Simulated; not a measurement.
# Cl8Tl2PdHg2, r2SCAN: a self-consistent calculation at fixed positions

Program: an electronic-structure code (development build), plane waves with its own PAW datasets. The cell is strained, with displaced atoms. It was generated, and needn't be a real material.

## Input

Lengths are in Å, energies in eV and positions fractional. Keys for the starting density, mixing and convergence are left out.

```yaml
crystal:
  lattice:
    - [5.540667, 3.318606, -0.03305]
    - [5.53259, -3.304969, -0.035701]
    - [3.201211, 0.000248, -9.044018]
  atoms:
    - { symbol: Cl, position: [0.929359, 0.920056, 0.691161] }
    - { symbol: Cl, position: [0.085475, 0.068884, 0.309572] }
    - { symbol: Tl, position: [0.4104, 0.401985, 0.825444] }
    - { symbol: Tl, position: [0.62812, 0.629842, 0.156168] }
    - { symbol: Pd, position: [0.971397, 0.019192, 0.994277] }
    - { symbol: Cl, position: [0.356508, 0.382193, 0.491227] }
    - { symbol: Cl, position: [0.653988, 0.646155, 0.506039] }
    - { symbol: Hg, position: [0.101764, 0.162275, 0.590128] }
    - { symbol: Hg, position: [0.887924, 0.859996, 0.412206] }
    - { symbol: Cl, position: [0.897493, 0.374164, 0.879607] }
    - { symbol: Cl, position: [0.639615, 0.075061, 0.151098] }
    - { symbol: Cl, position: [0.124651, 0.59646, 0.135359] }
    - { symbol: Cl, position: [0.374228, 0.886641, 0.85699] }
kpoints:
  mp_grid: { grid: [3, 3, 2], shift: [0.5, 0.5, 0.5] }
magnetization:
  spin_polarized: false
scf:
  occupations: { method: fermi_dirac }
  lower_state_search: "off"
hamiltonian:
  pseudopotentials: { kind: paw }
  xc: r2scan
basis:
  ecutwfc: 500
```

## Result

- Free energy: -66237.1312 eV per cell, -5095.1639 eV per atom (its zero depends on the PAW datasets)
- Energy extrapolated to zero smearing: -66237.1311 eV per cell
- Valence electrons: 140
- k-points at the start of the run: 9
- Spin: not polarised

Electrons near each atom are the smooth valence density's integral over a sphere (radii in Å: Cl 1.28, Tl 1.40, Pd 1.40, Hg 1.40). The spheres may overlap, only waves up to 11 Å⁻¹ are summed, and the values aren't ionic charges.

| Atom | Electrons |
|---|---|
| Cl 1 | 6.35 |
| Cl 2 | 6.40 |
| Tl 3 | 11.12 |
| Tl 4 | 11.14 |
| Pd 5 | 17.58 |
| Cl 6 | 6.17 |
| Cl 7 | 6.24 |
| Hg 8 | 18.60 |
| Hg 9 | 18.75 |
| Cl 10 | 6.38 |
| Cl 11 | 6.35 |
| Cl 12 | 6.19 |
| Cl 13 | 6.22 |

Long-wave Fourier components of the smooth valence density, as its integral over the cell times exp(-iG·r), in electrons:

| h k l | d, Å | Re | Im |
|---|---|---|---|
| 0 0 1 | 9.024 | -3.56 | 0.78 |
| 1 0 0 | 5.596 | 30.1 | 5.04 |
| 0 1 0 | 5.583 | 22.8 | -0.30 |
| 1 1 1 | 5.368 | 25.7 | 3.19 |
| 1 1 0 | 5.208 | 17.9 | 0.26 |
| 1 0 1 | 5.197 | 7.32 | 2.77 |
| 0 1 1 | 5.191 | 15.6 | -2.01 |
| 0 0 2 | 4.512 | 18.7 | 0.13 |
| 1 0 -1 | 4.410 | -26.6 | 3.63 |
| 0 1 -1 | 4.402 | -24.6 | 1.57 |
| 1 1 2 | 4.185 | -13.2 | 4.97 |
| 1 1 -1 | 3.965 | 5.57 | -5.37 |
| 1 0 2 | 3.873 | 17.0 | 3.64 |
| 0 1 2 | 3.872 | 6.14 | 0.63 |

This state isn't known to be the ground state.
